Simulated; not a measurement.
# As2Hg4O8, PBE: a self-consistent calculation at fixed positions

Program: an electronic-structure code (development build), plane waves with its own PAW datasets. The cell is a known structure type with other elements put in, then strained and with its atoms displaced. It was generated, and needn't be a real material.

## Input

Lengths are in Å, energies in eV and positions fractional. Keys for the starting density, mixing and convergence are left out.

```yaml
crystal:
  lattice:
    - [2.873435, 0.006393, 4.500947]
    - [-0.00227, 8.656504, 0.013612]
    - [-2.521777, 0.007807, 4.526901]
  atoms:
    - { symbol: As, position: [0.935539, 0.74869, 0.032871] }
    - { symbol: As, position: [0.061474, 0.246474, 0.972328] }
    - { symbol: Hg, position: [0.653045, 0.947907, 0.638438] }
    - { symbol: Hg, position: [0.344839, 0.053412, 0.285573] }
    - { symbol: Hg, position: [0.352373, 0.445756, 0.300245] }
    - { symbol: Hg, position: [0.65135, 0.554465, 0.639884] }
    - { symbol: O, position: [0.618935, 0.94574, 0.005256] }
    - { symbol: O, position: [0.618359, 0.554551, 0.999229] }
    - { symbol: O, position: [0.997592, 0.001609, 0.363045] }
    - { symbol: O, position: [0.001341, 0.49889, 0.35006] }
    - { symbol: O, position: [0.377944, 0.053427, 0.610184] }
    - { symbol: O, position: [0.382865, 0.447289, 0.622068] }
    - { symbol: O, position: [0.376944, 0.250154, 0.164464] }
    - { symbol: O, position: [0.632133, 0.749642, 0.525919] }
kpoints:
  mp_grid: { grid: [4, 2, 4], shift: [0.0, 0.0, 0.5] }
magnetization:
  spin_polarized: false
scf:
  occupations: { method: fermi_dirac }
  lower_state_search: "off"
hamiltonian:
  pseudopotentials: { kind: paw }
  xc: pbe
basis:
  ecutwfc: 420
```

## Result

- Free energy: -69457.9724 eV per cell, -4961.2837 eV per atom (its zero depends on the PAW datasets)
- Energy extrapolated to zero smearing: -69457.8574 eV per cell
- Valence electrons: 158
- k-points at the start of the run: 16
- Spin: not polarised

Electrons near each atom are the smooth valence density's integral over a sphere (radii in Å: As 1.40, Hg 1.40, O 0.95). The spheres may overlap, only waves up to 11 Å⁻¹ are summed, and the values aren't ionic charges.

| Atom | Electrons |
|---|---|
| As 1 | 13.44 |
| As 2 | 13.43 |
| Hg 3 | 20.46 |
| Hg 4 | 20.77 |
| Hg 5 | 20.53 |
| Hg 6 | 20.60 |
| O 7 | 5.93 |
| O 8 | 5.92 |
| O 9 | 5.99 |
| O 10 | 5.87 |
| O 11 | 5.95 |
| O 12 | 6.02 |
| O 13 | 5.91 |
| O 14 | 5.89 |

Long-wave Fourier components of the smooth valence density, as its integral over the cell times exp(-iG·r), in electrons:

| h k l | d, Å | Re | Im |
|---|---|---|---|
| 0 1 0 | 8.656 | 0.29 | -0.13 |
| 1 0 0 | 4.701 | -26.9 | 0.53 |
| 0 0 1 | 4.561 | -11.3 | -11.7 |
| 1 0 1 | 4.515 | -10.1 | -10.1 |
| 0 2 0 | 4.328 | 41.1 | -1.04 |
| 1 1 0 | 4.133 | -36.5 | -0.31 |
| 1 -1 0 | 4.129 | 38.3 | -0.41 |
| 0 1 1 | 4.039 | -15.0 | -5.91 |
| 0 1 -1 | 4.032 | 16.4 | -4.91 |
| 1 1 1 | 4.008 | 14.1 | 5.12 |
| 1 -1 1 | 3.998 | -17.2 | -6.19 |
| 1 2 0 | 3.186 | -37.2 | -1.00 |
| 1 -2 0 | 3.182 | -37.0 | 0.48 |
| 0 2 1 | 3.143 | -39.8 | -3.83 |

This state isn't known to be the ground state.
